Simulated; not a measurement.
# NiF2Ca2S2, PBE: a self-consistent calculation at fixed positions

Program: an electronic-structure code (development build), plane waves with its own PAW datasets. The cell is a crystal's, with a point defect. It was generated, and needn't be a real material.

## Input

Lengths are in Å, energies in eV and positions fractional. Keys for the starting density, mixing and convergence are left out.

```yaml
crystal:
  lattice:
    - [0.00144, 3.767567, -0.059209]
    - [3.667956, 0.00144, 0.001217]
    - [1.831988, 2.016398, -8.590948]
  atoms:
    - { symbol: Ni, position: [0.997949, 0.994758, 0.994288] }
    - { symbol: F, position: [0.491917, 0.00776, 0.98894] }
    - { symbol: F, position: [0.986754, 0.508768, 0.998558] }
    - { symbol: Ca, position: [0.410286, 0.416681, 0.179223] }
    - { symbol: Ca, position: [0.601713, 0.595245, 0.814282] }
    - { symbol: S, position: [0.159171, 0.163359, 0.657138] }
    - { symbol: S, position: [0.843884, 0.833991, 0.342477] }
kpoints:
  mp_grid: { grid: [5, 5, 2], shift: [0.0, 0.5, 0.0] }
magnetization:
  spin_polarized: false
scf:
  occupations: { method: fermi_dirac, width: 0.0289 }
  lower_state_search: "off"
hamiltonian:
  pseudopotentials: { kind: paw }
  xc: pbe
basis:
  ecutwfc: 420
```

## Result

- Free energy: -12898.1985 eV per cell, -1842.5998 eV per atom (its zero depends on the PAW datasets)
- Energy extrapolated to zero smearing: -12898.1889 eV per cell
- Valence electrons: 64
- k-points at the start of the run: 26
- Spin: not polarised

Electrons near each atom are the smooth valence density's integral over a sphere (radii in Å: Ni 1.38, F 0.96, Ca 1.40, S 1.32). The spheres may overlap, only waves up to 11 Å⁻¹ are summed, and the values aren't ionic charges.

| Atom | Electrons |
|---|---|
| Ni 1 | 18.66 |
| F 2 | 6.83 |
| F 3 | 6.86 |
| Ca 4 | 8.52 |
| Ca 5 | 8.55 |
| S 6 | 5.14 |
| S 7 | 5.12 |

Long-wave Fourier components of the smooth valence density, as its integral over the cell times exp(-iG·r), in electrons:

| h k l | d, Å | Re | Im |
|---|---|---|---|
| 0 0 1 | 8.559 | 32.0 | 1.30 |
| 0 0 2 | 4.279 | 14.7 | 1.68 |
| 1 0 1 | 3.703 | 6.55 | 0.74 |
| 1 0 0 | 3.654 | 8.01 | 0.77 |
| 0 1 0 | 3.587 | 7.43 | 0.96 |
| 0 1 1 | 3.586 | 7.06 | 1.61 |
| 1 0 2 | 3.189 | 9.59 | 0.74 |
| 1 0 -1 | 3.099 | 10.2 | 0.16 |
| 0 1 -1 | 3.086 | 9.81 | -0.46 |
| 0 1 2 | 3.084 | 10.0 | 2.08 |
| 0 0 3 | 2.853 | 18.0 | 2.04 |
| 1 1 1 | 2.629 | 16.4 | -0.05 |
| 1 -1 0 | 2.627 | 16.5 | -1.52 |
| 1 0 3 | 2.574 | 24.5 | 0.99 |

This state isn't known to be the ground state.
